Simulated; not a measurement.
# Au2Sb4La2, r2SCAN: a self-consistent calculation at fixed positions

Program: an electronic-structure code (development build), plane waves with its own PAW datasets. The cell is strained, with displaced atoms. It was generated, and needn't be a real material.

## Input

Lengths are in Å, energies in eV and positions fractional. Keys for the starting density, mixing and convergence are left out.

```yaml
crystal:
  lattice:
    - [4.430103, -0.077243, 0.011052]
    - [-0.077243, 4.429187, -5.0e-06]
    - [0.025991, -1.2e-05, 10.549094]
  atoms:
    - { symbol: Au, position: [0.768749, 0.318871, 0.014615] }
    - { symbol: Au, position: [0.251625, 0.683638, 0.981415] }
    - { symbol: Sb, position: [0.250796, 0.242043, 0.174269] }
    - { symbol: Sb, position: [0.728671, 0.751094, 0.810377] }
    - { symbol: La, position: [0.229843, 0.176994, 0.722186] }
    - { symbol: La, position: [0.7394, 0.772996, 0.243684] }
    - { symbol: Sb, position: [0.788054, 0.237547, 0.470964] }
    - { symbol: Sb, position: [0.267679, 0.778465, 0.491217] }
kpoints:
  mp_grid: { grid: [4, 4, 2], shift: [0.5, 0.0, 0.5] }
magnetization:
  spin_polarized: false
scf:
  occupations: { method: methfessel_paxton, width: 0.147 }
  lower_state_search: "off"
hamiltonian:
  pseudopotentials: { kind: paw }
  xc: r2scan
basis:
  ecutwfc: 500
```

## Result

- Free energy: -64858.6665 eV per cell, -8107.3333 eV per atom (its zero depends on the PAW datasets)
- Energy extrapolated to zero smearing: -64858.6658 eV per cell
- Valence electrons: 120
- k-points at the start of the run: 16
- Spin: not polarised

Electrons near each atom are the smooth valence density's integral over a sphere (radii in Å: Au 1.40, Sb 1.40, La 1.40). The spheres may overlap, only waves up to 11 Å⁻¹ are summed, and the values aren't ionic charges.

| Atom | Electrons |
|---|---|
| Au 1 | 17.94 |
| Au 2 | 17.91 |
| Sb 3 | 13.26 |
| Sb 4 | 13.23 |
| La 5 | 8.24 |
| La 6 | 8.25 |
| Sb 7 | 13.14 |
| Sb 8 | 13.16 |

Long-wave Fourier components of the smooth valence density, as its integral over the cell times exp(-iG·r), in electrons:

| h k l | d, Å | Re | Im |
|---|---|---|---|
| 0 0 1 | 10.549 | 18.5 | -2.49 |
| 0 0 2 | 5.274 | 24.4 | 1.77 |
| 1 0 0 | 4.428 | 1.86 | -0.39 |
| 0 1 0 | 4.427 | -4.93 | 0.62 |
| 1 0 1 | 4.090 | -4.18 | -0.10 |
| 0 1 1 | 4.082 | -27.7 | 1.25 |
| 0 1 -1 | 4.082 | -1.96 | -0.73 |
| 1 0 -1 | 4.076 | 3.18 | 1.33 |
| 0 0 3 | 3.516 | -10.2 | -7.99 |
| 1 0 2 | 3.400 | -9.65 | -3.09 |
| 0 1 2 | 3.391 | -29.3 | -2.62 |
| 0 1 -2 | 3.391 | 7.21 | -0.82 |
| 1 0 -2 | 3.383 | 16.0 | -1.75 |
| 1 -1 0 | 3.187 | -14.3 | 3.87 |

This state isn't known to be the ground state.
